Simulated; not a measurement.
# Pb4Mg4Ba2, PBE: a self-consistent calculation at fixed positions

Program: an electronic-structure code (development build), plane waves with its own PAW datasets. The cell is disordered. It was generated, and needn't be a real material.

## Input

Lengths are in Å, energies in eV and positions fractional. Keys for the starting density, mixing and convergence are left out.

```yaml
crystal:
  lattice:
    - [6.387169, -0.509594, -0.670649]
    - [-2.00235, 6.679588, 5.302807]
    - [0.103128, -2.159189, 5.582142]
  atoms:
    - { symbol: Pb, position: [0.88655, 0.389328, 0.69414] }
    - { symbol: Pb, position: [0.797051, 0.946935, 0.567467] }
    - { symbol: Mg, position: [0.290331, 0.69357, 0.604791] }
    - { symbol: Mg, position: [0.671442, 0.591263, 0.834483] }
    - { symbol: Mg, position: [0.505449, 0.523649, 0.395334] }
    - { symbol: Mg, position: [0.273676, 0.296913, 0.920052] }
    - { symbol: Ba, position: [0.38373, 0.100364, 0.568835] }
    - { symbol: Ba, position: [0.99351, 0.825781, 0.158652] }
    - { symbol: Pb, position: [0.555974, 0.996122, 0.125371] }
    - { symbol: Pb, position: [0.034412, 0.305112, 0.306347] }
kpoints:
  mp_grid: { grid: [3, 3, 3], shift: [0.5, 0.5, 0.5] }
magnetization:
  spin_polarized: false
scf:
  occupations: { method: fermi_dirac }
  lower_state_search: "off"
hamiltonian:
  pseudopotentials: { kind: paw }
  xc: pbe
basis:
  ecutwfc: 420
```

## Result

- Free energy: -67219.0019 eV per cell, -6721.9002 eV per atom (its zero depends on the PAW datasets)
- Energy extrapolated to zero smearing: -67218.9041 eV per cell
- Valence electrons: 116
- k-points at the start of the run: 14
- Spin: not polarised

Electrons near each atom are the smooth valence density's integral over a sphere (radii in Å: Pb 1.40, Mg 1.40, Ba 1.40). The spheres may overlap, only waves up to 11 Å⁻¹ are summed, and the values aren't ionic charges.

| Atom | Electrons |
|---|---|
| Pb 1 | 12.10 |
| Pb 2 | 12.18 |
| Mg 3 | 8.90 |
| Mg 4 | 8.93 |
| Mg 5 | 8.88 |
| Mg 6 | 8.89 |
| Ba 7 | 7.47 |
| Ba 8 | 7.42 |
| Pb 9 | 12.08 |
| Pb 10 | 12.11 |

Long-wave Fourier components of the smooth valence density, as its integral over the cell times exp(-iG·r), in electrons:

| h k l | d, Å | Re | Im |
|---|---|---|---|
| 0 1 0 | 7.864 | -1.90 | -6.76 |
| 1 0 0 | 6.026 | -2.15 | 6.61 |
| 1 -1 0 | 5.880 | 2.97 | 14.8 |
| 0 0 1 | 5.729 | -14.7 | 5.45 |
| 0 1 1 | 5.427 | 0.51 | -15.1 |
| 1 -1 -1 | 4.480 | -3.59 | -10.3 |
| 1 0 1 | 4.269 | -8.81 | -2.50 |
| 1 1 0 | 4.135 | -11.6 | -5.89 |
| 0 1 -1 | 4.105 | 5.08 | 7.65 |
| 1 0 -1 | 4.044 | 1.65 | -1.02 |
| 1 -2 0 | 3.995 | -15.1 | -1.12 |
| 0 2 0 | 3.932 | 8.24 | 10.8 |
| 1 -1 1 | 3.808 | 10.8 | -11.2 |
| 0 2 1 | 3.786 | -0.32 | 1.43 |

This state isn't known to be the ground state.
